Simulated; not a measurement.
# Pb2Ti2O6, r2SCAN: a self-consistent calculation at fixed positions

Program: an electronic-structure code (development build), plane waves with its own PAW datasets. The cell matches entry 2107521 of the Crystallography Open Database, at 1.039 times its volume per atom.

## Input

Lengths are in Å, energies in eV and positions fractional. Keys for the starting density, mixing and convergence are left out.

```yaml
crystal:
  lattice:
    - [3.94976171, 0.0, 4.20371259]
    - [0.0, 3.94976171, 0.0]
    - [3.94976171, 0.0, -4.20371259]
  atoms:
    - { symbol: Pb, position: [0.0, 0.0, 0.0] }
    - { symbol: Pb, position: [0.5, 0.0, 0.5] }
    - { symbol: Ti, position: [0.0191, 0.5, 0.4809] }
    - { symbol: Ti, position: [0.5191, 0.5, 0.9809] }
    - { symbol: O, position: [0.3065, 0.5, 0.1935] }
    - { symbol: O, position: [0.8065, 0.5, 0.6935] }
    - { symbol: O, position: [0.0575, 0.0, 0.4425] }
    - { symbol: O, position: [0.5575, 0.0, 0.9425] }
    - { symbol: O, position: [0.3075, 0.5, 0.6925] }
    - { symbol: O, position: [0.8075, 0.5, 0.1925] }
kpoints:
  mp_grid: { grid: [3, 5, 3], shift: [0.5, 0.0, 0.5] }
magnetization:
  spin_polarized: true
scf:
  occupations: { method: gaussian, width: 0.2073 }
hamiltonian:
  pseudopotentials: { kind: paw }
  xc: r2scan
basis:
  ecutwfc: 500
```

## Result

- Free energy: -32271.6960 eV per cell, -3227.1696 eV per atom (its zero depends on the PAW datasets)
- Energy extrapolated to zero smearing: -32271.6960 eV per cell
- Valence electrons: 88
- k-points at the start of the run: 12
- Spin: collinear, with every site's spin moment under 0.01 μB

Electrons near each atom are the smooth valence density's integral over a sphere (radii in Å: Pb 1.40, Ti 1.40, O 0.95). The spheres may overlap, only waves up to 11 Å⁻¹ are summed, and the values aren't ionic charges.

| Atom | Electrons |
|---|---|
| Pb 1 | 11.78 |
| Pb 2 | 11.78 |
| Ti 3 | 11.79 |
| Ti 4 | 11.79 |
| O 5 | 5.70 |
| O 6 | 5.70 |
| O 7 | 5.72 |
| O 8 | 5.72 |
| O 9 | 5.72 |
| O 10 | 5.72 |

Long-wave Fourier components of the smooth valence density, as its integral over the cell times exp(-iG·r), in electrons:

| h k l | d, Å | Re | Im |
|---|---|---|---|
| 1 0 -1 | 4.204 | -5.53 | 11.1 |
| 0 1 0 | 3.950 | -8.65 | 0.00 |
| 1 0 1 | 3.950 | -8.65 | 0.00 |
| 0 0 2 | 2.878 | 21.0 | -2.44 |
| 1 1 -1 | 2.878 | 21.0 | 2.44 |
| 1 -1 -1 | 2.878 | 21.0 | 2.44 |
| 2 0 0 | 2.878 | 21.0 | 2.44 |
| 1 1 1 | 2.793 | 18.6 | 0.00 |
| 1 -1 1 | 2.793 | 18.6 | 0.00 |
| 0 1 2 | 2.326 | 16.5 | 11.9 |
| 0 1 -2 | 2.326 | 16.5 | -11.9 |
| 2 1 0 | 2.326 | 16.5 | -11.9 |
| 2 -1 0 | 2.326 | 16.5 | -11.9 |
| 2 0 -2 | 2.102 | 20.9 | -24.1 |

This state isn't known to be the ground state.
